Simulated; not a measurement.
# In2Sb4S8Br2, a composed functional: a self-consistent calculation at fixed positions

Program: an electronic-structure code (development build), plane waves with its own PAW datasets. The cell is a known structure type with other elements put in, at an estimated volume. It was generated, and needn't be a real material.

## Input

Lengths are in Å, energies in eV and positions fractional. Keys for the starting density, mixing and convergence are left out.

```yaml
crystal:
  lattice:
    - [0.0, 3.938784, 0.0]
    - [10.221942, -1.969392, 0.0]
    - [-4.680126, 1.969392, -10.361483]
  atoms:
    - { symbol: In, position: [0.33726, 0.11451, 0.43999] }
    - { symbol: In, position: [0.66274, 0.88549, 0.56001] }
    - { symbol: Sb, position: [0.04708, 0.31675, 0.22259] }
    - { symbol: Sb, position: [0.95292, 0.68325, 0.77741] }
    - { symbol: Sb, position: [0.29768, 0.68734, 0.09198] }
    - { symbol: Sb, position: [0.70232, 0.31266, 0.90802] }
    - { symbol: S, position: [0.21209, 0.07956, 0.65538] }
    - { symbol: S, position: [0.78791, 0.92044, 0.34462] }
    - { symbol: S, position: [0.67978, 0.50055, 0.14099] }
    - { symbol: S, position: [0.32022, 0.49945, 0.85901] }
    - { symbol: S, position: [0.46155, 0.1378, 0.2147] }
    - { symbol: S, position: [0.53845, 0.8622, 0.7853] }
    - { symbol: S, position: [0.0972, 0.17155, 0.97715] }
    - { symbol: S, position: [0.9028, 0.82845, 0.02285] }
    - { symbol: Br, position: [0.89565, 0.3259, 0.5346] }
    - { symbol: Br, position: [0.10435, 0.6741, 0.4654] }
kpoints:
  mp_grid: { grid: [5, 2, 2], shift: [0.5, 0.0, 0.0] }
magnetization:
  spin_polarized: false
scf:
  occupations: { method: fermi_dirac }
  lower_state_search: "off"
hamiltonian:
  pseudopotentials: { kind: paw }
  xc: { exchange: rpbe, correlation: lda }
basis:
  ecutwfc: 420
```

## Result

- Free energy: -50572.7316 eV per cell, -3160.7957 eV per atom (its zero depends on the PAW datasets)
- Energy extrapolated to zero smearing: -50572.7315 eV per cell
- Valence electrons: 148
- k-points at the start of the run: 12
- Spin: not polarised

Electrons near each atom are the smooth valence density's integral over a sphere (radii in Å: In 1.40, Sb 1.40, S 1.32, Br 1.40). The spheres may overlap, only waves up to 11 Å⁻¹ are summed, and the values aren't ionic charges.

| Atom | Electrons |
|---|---|
| In 1 | 11.32 |
| In 2 | 11.32 |
| Sb 3 | 12.86 |
| Sb 4 | 12.86 |
| Sb 5 | 12.84 |
| Sb 6 | 12.84 |
| S 7 | 5.32 |
| S 8 | 5.32 |
| S 9 | 5.30 |
| S 10 | 5.30 |
| S 11 | 5.27 |
| S 12 | 5.27 |
| S 13 | 5.27 |
| S 14 | 5.27 |
| Br 15 | 6.13 |
| Br 16 | 6.13 |

Long-wave Fourier components of the smooth valence density, as its integral over the cell times exp(-iG·r), in electrons:

| h k l | d, Å | Re | Im |
|---|---|---|---|
| 0 0 1 | 10.361 | 7.40 | 0.00 |
| 0 1 0 | 9.316 | 1.35 | 0.00 |
| 0 1 -1 | 9.014 | -10.9 | 0.00 |
| 0 1 1 | 5.835 | -40.1 | 0.00 |
| 0 1 -2 | 5.615 | -3.42 | 0.00 |
| 0 0 2 | 5.181 | 6.97 | 0.00 |
| 0 2 -1 | 5.107 | -13.4 | 0.00 |
| 0 2 0 | 4.658 | -27.3 | 0.00 |
| 0 2 -2 | 4.507 | -1.11 | 0.00 |
| 0 1 2 | 3.897 | 21.8 | 0.00 |
| 1 -1 1 | 3.848 | 8.51 | 0.00 |
| 1 0 0 | 3.848 | 8.51 | 0.00 |
| 0 1 -3 | 3.786 | -21.0 | 0.00 |
| 1 0 1 | 3.732 | -11.5 | 0.00 |

This state isn't known to be the ground state.
